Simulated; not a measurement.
# Br2O2Am2, r2SCAN with spin-orbit coupling: a self-consistent calculation at fixed positions

Program: an electronic-structure code (development build), plane waves with its own PAW datasets. The cell is a known structure type with other elements put in, at an estimated volume. It was generated, and needn't be a real material.

## Input

Lengths are in Å, energies in eV and positions fractional. Keys for the starting density, mixing and convergence are left out.

```yaml
crystal:
  lattice:
    - [3.925105, 0.0, 0.0]
    - [0.0, 3.925105, 0.0]
    - [0.0, 0.0, 7.864139]
  atoms:
    - { symbol: Br, position: [0.5, 0.0, 0.655] }
    - { symbol: Br, position: [0.0, 0.5, 0.345] }
    - { symbol: O, position: [0.0, 0.0, 0.0] }
    - { symbol: O, position: [0.5, 0.5, 0.0] }
    - { symbol: Am, position: [0.5, 0.0, 0.1464], spin: 6, spin_axis: [0.0, 0.0, 1.0] }
    - { symbol: Am, position: [0.0, 0.5, 0.8536], spin: 6, spin_axis: [0.0, 0.0, 1.0] }
kpoints:
  mp_grid: { grid: [5, 5, 3], shift: [0.0, 0.0, 0.0] }
magnetization:
  noncollinear: true
  spin_orbit: true
scf:
  occupations: { method: methfessel_paxton, width: 0.0399 }
hamiltonian:
  pseudopotentials: { kind: paw_fr }
  xc: r2scan
basis:
  ecutwfc: 500
```

## Result

- Free energy: -37916.6752 eV per cell, -6319.4459 eV per atom (its zero depends on the PAW datasets)
- Energy extrapolated to zero smearing: -37916.6751 eV per cell
- Valence electrons: 60
- k-points at the start of the run: 12
- Spin: spinor wavefunctions
- Total spin moment of the cell: about (0.0, 0.0, 11.7) μB

Electrons near each atom are the smooth valence density's integral over a sphere (radii in Å: Br 1.40, O 0.95, Am 1.40). The spheres may overlap, only waves up to 11 Å⁻¹ are summed, and the values aren't ionic charges. The spin moments are the program's own, under a smooth weight round each atom that overlaps its neighbours', so an atom can show some of a neighbour's spin and they needn't add up to the total.

| Atom | Electrons | Spin moment (x, y, z), μB |
|---|---|---|
| Br 1 | 6.16 | 0.00, 0.00, 0.01 |
| Br 2 | 6.16 | 0.00, 0.00, 0.01 |
| O 3 | 5.82 | 0.00, 0.00, 0.26 |
| O 4 | 5.82 | 0.00, 0.00, 0.26 |
| Am 5 | 14.40 | 0.00, 0.00, 5.13 |
| Am 6 | 14.40 | 0.00, 0.00, 5.13 |

Long-wave Fourier components of the smooth valence density, as the integral over the cell of the density times exp(-iG·r), in electrons:

| h k l | d, Å | Re | Im |
|---|---|---|---|
| 0 0 1 | 7.864 | 22.8 | 0.00 |
| 0 0 2 | 3.932 | 1.40 | 0.00 |
| 0 1 1 | 3.512 | 0.00 | -9.79 |
| 0 1 -1 | 3.512 | 0.00 | 9.79 |
| 1 0 1 | 3.512 | 0.00 | 9.79 |
| 1 0 -1 | 3.512 | 0.00 | -9.79 |
| 0 1 2 | 2.778 | 0.00 | -19.9 |
| 0 1 -2 | 2.778 | 0.00 | 19.9 |
| 1 0 2 | 2.778 | 0.00 | 19.9 |
| 1 0 -2 | 2.778 | 0.00 | -19.9 |
| 1 1 0 | 2.776 | -12.0 | 0.00 |
| 1 -1 0 | 2.776 | -12.0 | 0.00 |
| 0 0 3 | 2.621 | -1.28 | 0.00 |
| 1 1 1 | 2.617 | 1.76 | 0.00 |

This state isn't known to be the ground state. An open f shell has many self-consistent states, and a run often ends in a higher one.
